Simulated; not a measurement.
# Pb4Yb4, r2SCAN: a self-consistent calculation at fixed positions

Program: an electronic-structure code (development build), plane waves with its own PAW datasets. The cell is a slab in vacuum. It was generated, and needn't be a real material.

## Input

Lengths are in Å, energies in eV and positions fractional. Keys for the starting density, mixing and convergence are left out.

```yaml
crystal:
  lattice:
    - [6.996239, 0.0, 0.0]
    - [0.009252, 5.237996, 0.0]
    - [0.0, 0.0, 22.42063549]
  atoms:
    - { symbol: Pb, position: [0.315347, 0.982994, 0.4650789] }
    - { symbol: Pb, position: [0.759751, 0.009799, 0.62088497] }
    - { symbol: Pb, position: [0.652682, 0.455778, 0.37911504] }
    - { symbol: Pb, position: [0.075016, 0.564653, 0.54344223] }
    - { symbol: Yb, position: [0.773635, 0.03311, 0.46501817] }
    - { symbol: Yb, position: [0.226758, 0.001087, 0.60621494] }
    - { symbol: Yb, position: [0.079649, 0.571953, 0.39407578] }
    - { symbol: Yb, position: [0.540869, 0.528192, 0.56585298] }
kpoints:
  mp_grid: { grid: [3, 4, 1], shift: [0.0, 0.0, 0.0] }
magnetization:
  spin_polarized: false
scf:
  occupations: { method: fermi_dirac }
  lower_state_search: standard
hamiltonian:
  pseudopotentials: { kind: paw }
  xc: r2scan
efield:
  axis: 3
  dipole_correction: true
  amplitude: -0.101
basis:
  ecutwfc: 500
```

## Result

- Free energy: -102906.7080 eV per cell, -12863.3385 eV per atom (its zero depends on the PAW datasets)
- Energy extrapolated to zero smearing: -102906.4676 eV per cell
- Valence electrons: 152
- k-points at the start of the run: 7
- Spin: not polarised

Electrons near each atom are the smooth valence density's integral over a sphere (radii in Å: Pb 1.40, Yb 1.40). The spheres may overlap, only waves up to 11 Å⁻¹ are summed, and the values aren't ionic charges.

| Atom | Electrons |
|---|---|
| Pb 1 | 12.07 |
| Pb 2 | 12.05 |
| Pb 3 | 12.02 |
| Pb 4 | 12.11 |
| Yb 5 | 21.94 |
| Yb 6 | 22.01 |
| Yb 7 | 21.96 |
| Yb 8 | 21.95 |

Long-wave Fourier components of the smooth valence density, as its integral over the cell times exp(-iG·r), in electrons:

| h k l | d, Å | Re | Im |
|---|---|---|---|
| 0 0 1 | 22.421 | -129 | 5.17 |
| 0 0 2 | 11.210 | 72.3 | -8.47 |
| 0 0 3 | 7.473 | -8.58 | 8.79 |
| 1 0 0 | 6.996 | 4.08 | 0.85 |
| 1 0 1 | 6.679 | 4.36 | -10.4 |
| 1 0 -1 | 6.679 | -9.37 | 8.61 |
| 1 0 2 | 5.935 | -13.0 | 18.5 |
| 1 0 -2 | 5.935 | 10.2 | -14.6 |
| 0 0 4 | 5.605 | -35.9 | -5.94 |
| 0 1 0 | 5.238 | 3.33 | 10.1 |
| 1 0 3 | 5.107 | 18.6 | -24.6 |
| 1 0 -3 | 5.107 | -7.31 | 13.6 |
| 0 1 1 | 5.101 | -3.38 | 12.4 |
| 0 1 -1 | 5.101 | -4.65 | -30.0 |

This state isn't known to be the ground state.
